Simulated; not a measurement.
# Ca2O10KTa3, r2SCAN: a self-consistent calculation at fixed positions

Program: an electronic-structure code (development build), plane waves with its own PAW datasets. The cell is a known structure type with other elements put in, at an estimated volume. It was generated, and needn't be a real material.

## Input

Lengths are in Å, energies in eV and positions fractional. Keys for the starting density, mixing and convergence are left out.

```yaml
crystal:
  lattice:
    - [3.76809, 0.0, 0.0]
    - [0.0, 3.76809, 0.0]
    - [0.0, 0.0, 14.696068]
  atoms:
    - { symbol: Ca, position: [0.5, 0.5, 0.146] }
    - { symbol: Ca, position: [0.5, 0.5, 0.854] }
    - { symbol: O, position: [0.0, 0.0, 0.404] }
    - { symbol: O, position: [0.0, 0.0, 0.596] }
    - { symbol: O, position: [0.0, 0.5, 0.264] }
    - { symbol: O, position: [0.5, 0.0, 0.264] }
    - { symbol: O, position: [0.0, 0.5, 0.736] }
    - { symbol: O, position: [0.5, 0.0, 0.736] }
    - { symbol: O, position: [0.0, 0.5, 0.0] }
    - { symbol: O, position: [0.5, 0.0, 0.0] }
    - { symbol: O, position: [0.0, 0.0, 0.122] }
    - { symbol: O, position: [0.0, 0.0, 0.878] }
    - { symbol: K, position: [0.5, 0.5, 0.5] }
    - { symbol: Ta, position: [0.0, 0.0, 0.0] }
    - { symbol: Ta, position: [0.0, 0.0, 0.2835] }
    - { symbol: Ta, position: [0.0, 0.0, 0.7165] }
kpoints:
  mp_grid: { grid: [5, 5, 2], shift: [0.5, 0.5, 0.0] }
magnetization:
  spin_polarized: false
scf:
  occupations: { method: gaussian, width: 0.0198 }
  lower_state_search: "off"
hamiltonian:
  pseudopotentials: { kind: paw }
  xc: r2scan
basis:
  ecutwfc: 500
```

## Result

- Free energy: -40726.1176 eV per cell, -2545.3824 eV per atom (its zero depends on the PAW datasets)
- Energy extrapolated to zero smearing: -40726.1176 eV per cell
- Valence electrons: 128
- k-points at the start of the run: 12
- Spin: not polarised

Electrons near each atom are the smooth valence density's integral over a sphere (radii in Å: Ca 1.40, O 0.95, K 1.40, Ta 1.40). The spheres may overlap, only waves up to 11 Å⁻¹ are summed, and the values aren't ionic charges.

| Atom | Electrons |
|---|---|
| Ca 1 | 8.39 |
| Ca 2 | 8.39 |
| O 3 | 5.77 |
| O 4 | 5.77 |
| O 5 | 5.94 |
| O 6 | 5.94 |
| O 7 | 5.94 |
| O 8 | 5.94 |
| O 9 | 5.98 |
| O 10 | 5.98 |
| O 11 | 5.91 |
| O 12 | 5.91 |
| K 13 | 7.80 |
| Ta 14 | 13.39 |
| Ta 15 | 12.65 |
| Ta 16 | 12.65 |

Long-wave Fourier components of the smooth valence density, as its integral over the cell times exp(-iG·r), in electrons:

| h k l | d, Å | Re | Im |
|---|---|---|---|
| 0 0 1 | 14.696 | 18.8 | 0.00 |
| 0 0 2 | 7.348 | -12.5 | 0.00 |
| 0 0 3 | 4.899 | 11.8 | 0.00 |
| 0 1 0 | 3.768 | 25.4 | 0.00 |
| 1 0 0 | 3.768 | 25.4 | 0.00 |
| 0 0 4 | 3.674 | 24.4 | 0.00 |
| 0 1 1 | 3.650 | 1.56 | 0.00 |
| 0 1 -1 | 3.650 | 1.56 | 0.00 |
| 1 0 1 | 3.650 | 1.56 | 0.00 |
| 1 0 -1 | 3.650 | 1.56 | 0.00 |
| 0 1 2 | 3.353 | -4.42 | 0.00 |
| 0 1 -2 | 3.353 | -4.42 | 0.00 |
| 1 0 2 | 3.353 | -4.42 | 0.00 |
| 1 0 -2 | 3.353 | -4.42 | 0.00 |

This state isn't known to be the ground state.
